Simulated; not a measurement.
# Ag2P2Eu2, PBE +U: a self-consistent calculation at fixed positions

Program: an electronic-structure code (development build), plane waves with its own PAW datasets. The cell is strained, with displaced atoms. It was generated, and needn't be a real material.

## Input

Lengths are in Å, energies in eV and positions fractional. Keys for the starting density, mixing and convergence are left out.

```yaml
crystal:
  lattice:
    - [2.108826, 3.759563, 0.054347]
    - [-2.198084, 3.811096, 0.039419]
    - [0.027366, 0.099243, 8.015958]
  atoms:
    - { symbol: Ag, position: [0.380875, 0.290725, 0.716287] }
    - { symbol: Ag, position: [0.712145, 0.708626, 0.256647] }
    - { symbol: P, position: [0.334027, 0.313787, 0.272774] }
    - { symbol: P, position: [0.58168, 0.738289, 0.721194] }
    - { symbol: Eu, position: [0.955299, 0.949517, 0.994759] }
    - { symbol: Eu, position: [0.960782, 0.009421, 0.491637] }
kpoints:
  mp_grid: { grid: [5, 5, 3], shift: [0.0, 0.0, 0.5] }
magnetization:
  spin_polarized: true
scf:
  occupations: { method: fermi_dirac, width: 0.0696 }
hamiltonian:
  pseudopotentials: { kind: paw }
  xc: pbe
  hubbard: { projectors: atomic, sites: [{ species: Eu, l: f, u_eff: 6.58 }] }
basis:
  ecutwfc: 420
```

## Result

- Free energy: -34227.5191 eV per cell, -5704.5865 eV per atom (its zero depends on the PAW datasets)
- Energy extrapolated to zero smearing: -34227.5150 eV per cell
- Valence electrons: 82
- k-points at the start of the run: 38
- Spin: collinear
- Total spin moment of the cell: about 14.0 μB

Electrons near each atom are the smooth valence density's integral over a sphere (radii in Å: Ag 1.40, P 1.39, Eu 1.40). The spheres may overlap, only waves up to 11 Å⁻¹ are summed, and the values aren't ionic charges. The spin moments are the program's own, from other spheres that don't overlap.

| Atom | Electrons | Spin moment, μB |
|---|---|---|
| Ag 1 | 18.44 | -0.01 |
| Ag 2 | 18.41 | -0.01 |
| P 3 | 4.75 | -0.05 |
| P 4 | 4.89 | -0.04 |
| Eu 5 | 14.88 | 6.84 |
| Eu 6 | 14.99 | 6.81 |

Long-wave Fourier components of the smooth valence density, as its integral over the cell times exp(-iG·r), in electrons:

| h k l | d, Å | Re | Im |
|---|---|---|---|
| 0 0 1 | 8.014 | -5.95 | -0.70 |
| 0 0 2 | 4.007 | -9.97 | -3.04 |
| 1 1 0 | 3.784 | -1.37 | 14.3 |
| 0 1 0 | 3.781 | 14.0 | 3.16 |
| 1 0 0 | 3.705 | 4.60 | 9.21 |
| 1 1 1 | 3.455 | -13.9 | 7.83 |
| 0 1 1 | 3.428 | 22.1 | 6.85 |
| 0 1 -1 | 3.412 | -21.1 | 5.52 |
| 1 1 -1 | 3.389 | 14.9 | -3.88 |
| 1 0 1 | 3.387 | 21.9 | -5.76 |
| 1 0 -1 | 3.339 | -16.5 | 9.35 |
| 1 1 2 | 2.786 | 37.0 | 5.92 |
| 0 1 2 | 2.759 | 19.1 | 3.62 |
| 1 0 2 | 2.746 | 25.8 | 6.13 |

This state isn't known to be the ground state.
